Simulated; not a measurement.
# Cu6As2S8, PBE +U: a self-consistent calculation at fixed positions

Program: an electronic-structure code (development build), plane waves with its own PAW datasets. The cell matches entry 9014090 of the Crystallography Open Database, at 0.966 times its volume per atom.

## Input

Lengths are in Å, energies in eV and positions fractional. Keys for the starting density, mixing and convergence are left out.

```yaml
crystal:
  lattice:
    - [7.34184521, 0.0, 0.0]
    - [0.0, 6.37898188, 0.0]
    - [0.0, 0.0, 6.09325696]
  atoms:
    - { symbol: Cu, position: [0.0, 0.1546, 0.4996] }
    - { symbol: Cu, position: [0.5, 0.8454, 0.9996] }
    - { symbol: Cu, position: [0.248, 0.3259, 0.0077] }
    - { symbol: Cu, position: [0.252, 0.6741, 0.5077] }
    - { symbol: Cu, position: [0.752, 0.3259, 0.0077] }
    - { symbol: Cu, position: [0.748, 0.6741, 0.5077] }
    - { symbol: As, position: [0.0, 0.8279, 0.0] }
    - { symbol: As, position: [0.5, 0.1721, 0.5] }
    - { symbol: S, position: [0.0, 0.8234, 0.3592] }
    - { symbol: S, position: [0.5, 0.1766, 0.8592] }
    - { symbol: S, position: [0.0, 0.1496, 0.875] }
    - { symbol: S, position: [0.5, 0.8504, 0.375] }
    - { symbol: S, position: [0.2557, 0.3348, 0.3795] }
    - { symbol: S, position: [0.2443, 0.6652, 0.8795] }
    - { symbol: S, position: [0.7443, 0.3348, 0.3795] }
    - { symbol: S, position: [0.7557, 0.6652, 0.8795] }
kpoints:
  mp_grid: { grid: [3, 3, 3], shift: [0.0, 0.5, 0.5] }
magnetization:
  spin_polarized: true
scf:
  occupations: { method: fermi_dirac }
hamiltonian:
  pseudopotentials: { kind: paw }
  xc: pbe
  hubbard:
    projectors: all-electron-ortho-atomic
    sites: [{ species: Cu, l: d, u: 4.79, j: 0.55 }]
basis:
  ecutwfc: 420
```

## Result

- Free energy: -56680.3202 eV per cell, -3542.5200 eV per atom (its zero depends on the PAW datasets)
- Energy extrapolated to zero smearing: -56680.3185 eV per cell
- Valence electrons: 192
- k-points at the start of the run: 8
- Spin: collinear, with every site's spin moment under 0.01 μB

Electrons near each atom are the smooth valence density's integral over a sphere (radii in Å: Cu 1.40, As 1.40, S 1.32). The spheres may overlap, only waves up to 11 Å⁻¹ are summed, and the values aren't ionic charges.

| Atom | Electrons |
|---|---|
| Cu 1 | 18.80 |
| Cu 2 | 18.80 |
| Cu 3 | 18.88 |
| Cu 4 | 18.88 |
| Cu 5 | 18.88 |
| Cu 6 | 18.88 |
| As 7 | 14.61 |
| As 8 | 14.61 |
| S 9 | 5.58 |
| S 10 | 5.58 |
| S 11 | 5.55 |
| S 12 | 5.55 |
| S 13 | 5.53 |
| S 14 | 5.53 |
| S 15 | 5.53 |
| S 16 | 5.53 |

Long-wave Fourier components of the smooth valence density, as its integral over the cell times exp(-iG·r), in electrons:

| h k l | d, Å | Re | Im |
|---|---|---|---|
| 0 1 0 | 6.379 | 0.22 | 0.00 |
| 1 1 0 | 4.815 | 0.00 | -5.62 |
| 1 -1 0 | 4.815 | 0.00 | 5.62 |
| 1 0 1 | 4.689 | -7.26 | -0.26 |
| 1 0 -1 | 4.689 | -7.26 | 0.26 |
| 0 1 1 | 4.406 | -2.21 | -9.46 |
| 0 1 -1 | 4.406 | 2.21 | -9.46 |
| 1 1 1 | 3.778 | -6.99 | 0.23 |
| 1 1 -1 | 3.778 | -6.99 | -0.23 |
| 1 -1 1 | 3.778 | -6.99 | 0.23 |
| 1 -1 -1 | 3.778 | -6.99 | -0.23 |
| 2 0 0 | 3.671 | -9.56 | 0.00 |
| 0 2 0 | 3.189 | -67.8 | 0.00 |
| 2 1 0 | 3.182 | 65.7 | 0.00 |

This state isn't known to be the ground state.
